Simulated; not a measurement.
# Si2F8, a composed functional: a self-consistent calculation at fixed positions

Program: an electronic-structure code (development build), plane waves with its own PAW datasets. The cell is strained, with displaced atoms. It was generated, and needn't be a real material.

## Input

Lengths are in Å, energies in eV and positions fractional. Keys for the starting density, mixing and convergence are left out.

```yaml
crystal:
  lattice:
    - [-5.370742, -0.019205, 5.362204]
    - [2.752444, -2.711819, 2.757776]
    - [2.757319, 2.702365, 2.743447]
  atoms:
    - { symbol: Si, position: [0.009726, 0.994585, 0.995061] }
    - { symbol: Si, position: [0.493517, 0.502903, 0.487179] }
    - { symbol: F, position: [0.003067, 0.995835, 0.340155] }
    - { symbol: F, position: [0.507165, 0.498996, 0.839016] }
    - { symbol: F, position: [0.326806, 0.660422, 0.32537] }
    - { symbol: F, position: [0.833998, 0.173168, 0.821368] }
    - { symbol: F, position: [0.170956, 0.17949, 0.821546] }
    - { symbol: F, position: [0.670378, 0.670671, 0.322009] }
    - { symbol: F, position: [0.997539, 0.648225, 0.999103] }
    - { symbol: F, position: [0.50246, 0.153055, 0.498779] }
kpoints:
  mp_grid: { grid: [3, 4, 4], shift: [0.5, 0.5, 0.0] }
magnetization:
  spin_polarized: false
scf:
  occupations: { method: fermi_dirac }
  lower_state_search: "off"
hamiltonian:
  pseudopotentials: { kind: paw }
  xc: { exchange: r2scan, correlation: pbe }
total_charge: 2
basis:
  ecutwfc: 500
```

## Result

- Free energy: -7757.8129 eV per cell, -775.7813 eV per atom (its zero depends on the PAW datasets)
- Energy extrapolated to zero smearing: -7757.5803 eV per cell
- Valence electrons: 62
- k-points at the start of the run: 24
- Spin: not polarised

Electrons near each atom are the smooth valence density's integral over a sphere (radii in Å: Si 1.40, F 0.96). The spheres may overlap, only waves up to 11 Å⁻¹ are summed, and the values aren't ionic charges.

| Atom | Electrons |
|---|---|
| Si 1 | 7.21 |
| Si 2 | 7.40 |
| F 3 | 6.66 |
| F 4 | 6.63 |
| F 5 | 6.78 |
| F 6 | 6.65 |
| F 7 | 6.73 |
| F 8 | 6.66 |
| F 9 | 6.65 |
| F 10 | 6.65 |

Long-wave Fourier components of the smooth valence density, as its integral over the cell times exp(-iG·r), in electrons:

| h k l | d, Å | Re | Im |
|---|---|---|---|
| 1 0 0 | 7.589 | 0.25 | -0.08 |
| 0 1 0 | 4.450 | -0.91 | -0.30 |
| 0 0 1 | 4.440 | -0.21 | -0.02 |
| 0 1 1 | 3.893 | 13.4 | 0.59 |
| 1 1 0 | 3.844 | 12.8 | -0.18 |
| 1 0 -1 | 3.841 | 13.5 | -0.23 |
| 1 -1 0 | 3.833 | 13.4 | 0.29 |
| 1 0 1 | 3.824 | 13.0 | 0.75 |
| 2 0 0 | 3.795 | 13.5 | -0.73 |
| 1 -1 -1 | 3.466 | 0.12 | -0.04 |
| 1 1 1 | 3.462 | 0.13 | -0.91 |
| 2 1 0 | 2.892 | 0.38 | -0.15 |
| 2 0 -1 | 2.892 | 0.18 | -0.21 |
| 2 -1 0 | 2.883 | 0.46 | 0.05 |

This state isn't known to be the ground state.
